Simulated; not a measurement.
# P2S7TaCs, PBE with spin-orbit coupling: a self-consistent calculation at fixed positions

Program: an electronic-structure code (development build), plane waves with its own PAW datasets. The cell is a known structure type with other elements put in, at an estimated volume. It was generated, and needn't be a real material.

## Input

Lengths are in Å, energies in eV and positions fractional. Keys for the starting density, mixing and convergence are left out.

```yaml
crystal:
  lattice:
    - [4.391257, 4.859229, 0.0]
    - [4.391257, -4.859229, 0.0]
    - [0.9764, 0.0, -6.80097]
  atoms:
    - { symbol: P, position: [0.9455, 0.6605, 0.5806] }
    - { symbol: P, position: [0.3395, 0.0545, 0.4194] }
    - { symbol: S, position: [0.6826, 0.6338, 0.7743] }
    - { symbol: S, position: [0.3662, 0.3174, 0.2257] }
    - { symbol: S, position: [0.8561, 0.5295, 0.3352] }
    - { symbol: S, position: [0.4705, 0.1439, 0.6648] }
    - { symbol: S, position: [0.1842, 0.5564, 0.7199] }
    - { symbol: S, position: [0.4436, 0.8158, 0.2801] }
    - { symbol: S, position: [0.0068, 0.9932, 0.5] }
    - { symbol: Ta, position: [0.4975, 0.5025, 0.5] }
    - { symbol: Cs, position: [0.89532, 0.10468, 0.0] }
kpoints:
  mp_grid: { grid: [3, 3, 3], shift: [0.5, 0.5, 0.5] }
magnetization:
  noncollinear: true
  spin_orbit: true
scf:
  occupations: { method: fermi_dirac }
hamiltonian:
  pseudopotentials: { kind: paw_fr }
  xc: pbe
basis:
  ecutwfc: 420
```

## Result

- Free energy: -23462.0502 eV per cell, -2132.9137 eV per atom (its zero depends on the PAW datasets)
- Energy extrapolated to zero smearing: -23461.9929 eV per cell
- Valence electrons: 74
- k-points at the start of the run: 10
- Spin: spinor wavefunctions, with every site's spin moment under 0.01 μB

Electrons near each atom are the smooth valence density's integral over a sphere (radii in Å: P 1.39, S 1.32, Ta 1.40, Cs 1.40). The spheres may overlap, only waves up to 11 Å⁻¹ are summed, and the values aren't ionic charges.

| Atom | Electrons |
|---|---|
| P 1 | 5.40 |
| P 2 | 5.40 |
| S 3 | 5.47 |
| S 4 | 5.47 |
| S 5 | 5.46 |
| S 6 | 5.46 |
| S 7 | 5.49 |
| S 8 | 5.49 |
| S 9 | 5.43 |
| Ta 10 | 11.19 |
| Cs 11 | 6.68 |

Long-wave Fourier components of the smooth valence density, as its integral over the cell times exp(-iG·r), in electrons:

| h k l | d, Å | Re | Im |
|---|---|---|---|
| 0 0 1 | 6.801 | -21.8 | 0.00 |
| 0 1 0 | 6.479 | -8.89 | 0.70 |
| 1 0 0 | 6.479 | -8.89 | -0.70 |
| 0 1 1 | 4.961 | 6.33 | -8.28 |
| 1 0 1 | 4.961 | 6.33 | 8.28 |
| 1 -1 0 | 4.859 | 12.2 | -4.96 |
| 0 1 -1 | 4.461 | 11.4 | -1.66 |
| 1 0 -1 | 4.461 | 11.4 | 1.66 |
| 1 1 0 | 4.347 | 3.62 | 0.00 |
| 1 -1 1 | 3.954 | -6.22 | 10.9 |
| 1 -1 -1 | 3.954 | -6.22 | 10.9 |
| 1 1 1 | 3.924 | -7.78 | 0.00 |
| 1 1 -1 | 3.447 | 3.42 | 0.00 |
| 0 0 2 | 3.401 | 1.41 | 0.00 |

This state isn't known to be the ground state.
